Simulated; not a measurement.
# Ta2Ge2O, PBE: a self-consistent calculation at fixed positions

Program: an electronic-structure code (development build), plane waves with its own PAW datasets. The cell is a known structure type with other elements put in, then strained and with its atoms displaced. It was generated, and needn't be a real material.

## Input

Lengths are in Å, energies in eV and positions fractional. Keys for the starting density, mixing and convergence are left out.

```yaml
crystal:
  lattice:
    - [0.049551, 4.245649, -0.041488]
    - [4.237735, 0.049551, -0.051188]
    - [2.205738, 2.197928, -5.277009]
  atoms:
    - { symbol: Ta, position: [0.775347, 0.255471, 0.498959] }
    - { symbol: Ta, position: [0.233414, 0.734362, 0.501524] }
    - { symbol: Ge, position: [0.39222, 0.37741, 0.217514] }
    - { symbol: Ge, position: [0.601441, 0.637803, 0.763736] }
    - { symbol: O, position: [0.003762, 0.011829, 0.991069] }
kpoints:
  mp_grid: { grid: [5, 5, 4], shift: [0.0, 0.0, 0.0] }
magnetization:
  spin_polarized: false
scf:
  occupations: { method: gaussian, width: 0.0641 }
  lower_state_search: "off"
hamiltonian:
  pseudopotentials: { kind: paw }
  xc: pbe
basis:
  ecutwfc: 420
```

## Result

- Free energy: -29015.2817 eV per cell, -5803.0563 eV per atom (its zero depends on the PAW datasets)
- Energy extrapolated to zero smearing: -29015.2754 eV per cell
- Valence electrons: 60
- k-points at the start of the run: 51
- Spin: not polarised

Electrons near each atom are the smooth valence density's integral over a sphere (radii in Å: Ta 1.40, Ge 1.40, O 0.95). The spheres may overlap, only waves up to 11 Å⁻¹ are summed, and the values aren't ionic charges.

| Atom | Electrons |
|---|---|
| Ta 1 | 11.31 |
| Ta 2 | 11.30 |
| Ge 3 | 13.38 |
| Ge 4 | 13.50 |
| O 5 | 5.25 |

Long-wave Fourier components of the smooth valence density, as its integral over the cell times exp(-iG·r), in electrons:

| h k l | d, Å | Re | Im |
|---|---|---|---|
| 0 0 1 | 5.229 | -11.2 | 0.55 |
| 1 0 1 | 3.959 | -12.9 | -1.04 |
| 0 1 1 | 3.959 | -12.1 | -0.26 |
| 1 0 0 | 3.907 | -10.1 | -0.52 |
| 0 1 0 | 3.894 | -11.0 | 0.32 |
| 1 1 1 | 3.033 | 11.1 | 0.39 |
| 1 -1 0 | 2.964 | 10.7 | 2.29 |
| 0 1 2 | 2.723 | 11.9 | 0.70 |
| 1 0 2 | 2.719 | 16.3 | 1.82 |
| 1 0 -1 | 2.669 | 11.5 | -0.59 |
| 0 1 -1 | 2.661 | 16.2 | -1.72 |
| 1 1 2 | 2.659 | 18.4 | 0.39 |
| 0 0 2 | 2.614 | -1.66 | -1.60 |
| 1 1 0 | 2.590 | 16.0 | -0.39 |

This state isn't known to be the ground state.
